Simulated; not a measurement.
# H8N4Na4, r2SCAN: a self-consistent calculation at fixed positions

Program: an electronic-structure code (development build), plane waves with its own PAW datasets. The cell matches entry 1527862 of the Crystallography Open Database, at 1.024 times its volume per atom.

## Input

Lengths are in Å, energies in eV and positions fractional. Keys for the starting density, mixing and convergence are left out.

```yaml
crystal:
  lattice:
    - [0.0, 5.26993393, 4.06282875]
    - [4.51039009, 0.0, 4.06282875]
    - [4.51039009, 5.26993393, 0.0]
  atoms:
    - { symbol: H, position: [0.218, 0.412, 0.668] }
    - { symbol: H, position: [0.412, 0.218, 0.702] }
    - { symbol: H, position: [0.702, 0.668, 0.412] }
    - { symbol: H, position: [0.668, 0.702, 0.218] }
    - { symbol: H, position: [0.032, 0.838, 0.582] }
    - { symbol: H, position: [0.838, 0.032, 0.548] }
    - { symbol: H, position: [0.548, 0.582, 0.838] }
    - { symbol: H, position: [0.582, 0.548, 0.032] }
    - { symbol: "N", position: [0.2365, 0.2365, 0.7635] }
    - { symbol: "N", position: [0.7635, 0.7635, 0.2365] }
    - { symbol: "N", position: [0.0135, 0.0135, 0.4865] }
    - { symbol: "N", position: [0.4865, 0.4865, 0.0135] }
    - { symbol: Na, position: [0.1452, 0.8548, 0.1452] }
    - { symbol: Na, position: [0.8548, 0.1452, 0.8548] }
    - { symbol: Na, position: [0.1048, 0.3952, 0.1048] }
    - { symbol: Na, position: [0.3952, 0.1048, 0.3952] }
kpoints:
  mp_grid: { grid: [4, 4, 4], shift: [0.0, 0.0, 0.0] }
magnetization:
  spin_polarized: false
scf:
  occupations: { method: gaussian, width: 0.1699 }
  lower_state_search: "off"
hamiltonian:
  pseudopotentials: { kind: paw }
  xc: r2scan
basis:
  ecutwfc: 500
```

## Result

- Free energy: -7626.5761 eV per cell, -476.6610 eV per atom (its zero depends on the PAW datasets)
- Energy extrapolated to zero smearing: -7626.5761 eV per cell
- Valence electrons: 64
- k-points at the start of the run: 18
- Spin: not polarised

Electrons near each atom are the smooth valence density's integral over a sphere (radii in Å: H 0.66, N 1.02, Na 1.40). The spheres may overlap, only waves up to 11 Å⁻¹ are summed, and the values aren't ionic charges.

| Atom | Electrons |
|---|---|
| H 1 | 1.12 |
| H 2 | 1.12 |
| H 3 | 1.12 |
| H 4 | 1.12 |
| H 5 | 1.12 |
| H 6 | 1.12 |
| H 7 | 1.12 |
| H 8 | 1.12 |
| N 9 | 5.41 |
| N 10 | 5.41 |
| N 11 | 5.41 |
| N 12 | 5.41 |
| Na 13 | 8.33 |
| Na 14 | 8.33 |
| Na 15 | 8.33 |
| Na 16 | 8.33 |

Long-wave Fourier components of the smooth valence density, as its integral over the cell times exp(-iG·r), in electrons:

| h k l | d, Å | Re | Im |
|---|---|---|---|
| 0 0 1 | 5.239 | 9.18 | -9.18 |
| 0 1 0 | 5.239 | 9.18 | -9.18 |
| 1 0 0 | 5.239 | 9.18 | -9.18 |
| 1 1 1 | 5.239 | 9.18 | 9.18 |
| 1 1 2 | 3.427 | 12.4 | 0.00 |
| 1 -1 0 | 3.427 | 12.4 | 0.00 |
| 2 1 1 | 3.218 | -24.7 | 0.00 |
| 0 1 -1 | 3.218 | -24.7 | 0.00 |
| 1 0 2 | 3.037 | -11.8 | -11.8 |
| 1 -1 1 | 3.037 | -11.8 | 11.8 |
| 2 0 1 | 3.037 | -11.8 | -11.8 |
| 2 1 2 | 3.037 | -11.8 | 11.8 |
| 1 2 1 | 3.019 | 9.80 | 0.00 |
| 1 0 -1 | 3.019 | 9.80 | 0.00 |

This state isn't known to be the ground state.
